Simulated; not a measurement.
# Li4H4Rh, a composed functional: a self-consistent calculation at fixed positions

Program: an electronic-structure code (development build), plane waves with its own PAW datasets. The cell is strained, with displaced atoms. It was generated, and needn't be a real material.

## Input

Lengths are in Å, energies in eV and positions fractional. Keys for the starting density, mixing and convergence are left out.

```yaml
crystal:
  lattice:
    - [-0.069169, -0.019268, 4.126731]
    - [3.10316, -3.122287, 2.024917]
    - [3.183914, 3.133871, -2.131505]
  atoms:
    - { symbol: Li, position: [0.158563, 0.179111, 0.566987] }
    - { symbol: Li, position: [0.382669, 0.380921, 0.222669] }
    - { symbol: Li, position: [0.731399, 0.871941, 0.417024] }
    - { symbol: Li, position: [0.615931, 0.598236, 0.794844] }
    - { symbol: H, position: [0.286382, 0.775276, 0.308478] }
    - { symbol: H, position: [0.028297, 0.616854, 0.753677] }
    - { symbol: H, position: [0.665109, 0.24078, 0.600974] }
    - { symbol: H, position: [0.958492, 0.317545, 0.2734] }
    - { symbol: Rh, position: [0.991916, 0.016379, 0.00441] }
kpoints:
  mp_grid: { grid: [5, 4, 4], shift: [0.5, 0.0, 0.5] }
magnetization:
  spin_polarized: false
scf:
  occupations: { method: gaussian, width: 0.1565 }
  lower_state_search: "off"
hamiltonian:
  pseudopotentials: { kind: paw }
  xc: { exchange: r2scan, correlation: pbe }
basis:
  ecutwfc: 500
```

## Result

- Free energy: -7302.0472 eV per cell, -811.3386 eV per atom (its zero depends on the PAW datasets)
- Energy extrapolated to zero smearing: -7302.0388 eV per cell
- Valence electrons: 33
- k-points at the start of the run: 40
- Spin: not polarised

Electrons near each atom are the smooth valence density's integral over a sphere (radii in Å: Li 1.40, H 0.66, Rh 1.40). The spheres may overlap, only waves up to 11 Å⁻¹ are summed, and the values aren't ionic charges.

| Atom | Electrons |
|---|---|
| Li 1 | 3.20 |
| Li 2 | 2.98 |
| Li 3 | 3.00 |
| Li 4 | 2.85 |
| H 5 | 0.70 |
| H 6 | 0.64 |
| H 7 | 0.68 |
| H 8 | 0.71 |
| Rh 9 | 16.28 |

Long-wave Fourier components of the smooth valence density, as its integral over the cell times exp(-iG·r), in electrons:

| h k l | d, Å | Re | Im |
|---|---|---|---|
| 0 0 1 | 4.434 | 9.62 | -0.96 |
| 0 1 0 | 4.419 | 11.9 | -2.32 |
| 1 0 -1 | 3.503 | 12.5 | 0.01 |
| 1 1 -1 | 3.455 | 10.4 | -0.08 |
| 1 0 0 | 3.426 | 10.6 | 0.88 |
| 1 1 0 | 3.396 | 10.4 | -1.11 |
| 0 1 1 | 3.142 | 7.48 | -1.35 |
| 0 1 -1 | 3.118 | 9.54 | 0.92 |
| 1 0 -2 | 2.360 | 12.3 | 2.16 |
| 1 -1 -1 | 2.346 | 5.48 | 0.10 |
| 1 1 -2 | 2.341 | 6.64 | 0.31 |
| 1 -1 0 | 2.318 | 12.0 | 2.41 |
| 1 2 -1 | 2.304 | 12.1 | -0.71 |
| 1 2 0 | 2.291 | 6.40 | -1.36 |

This state isn't known to be the ground state.
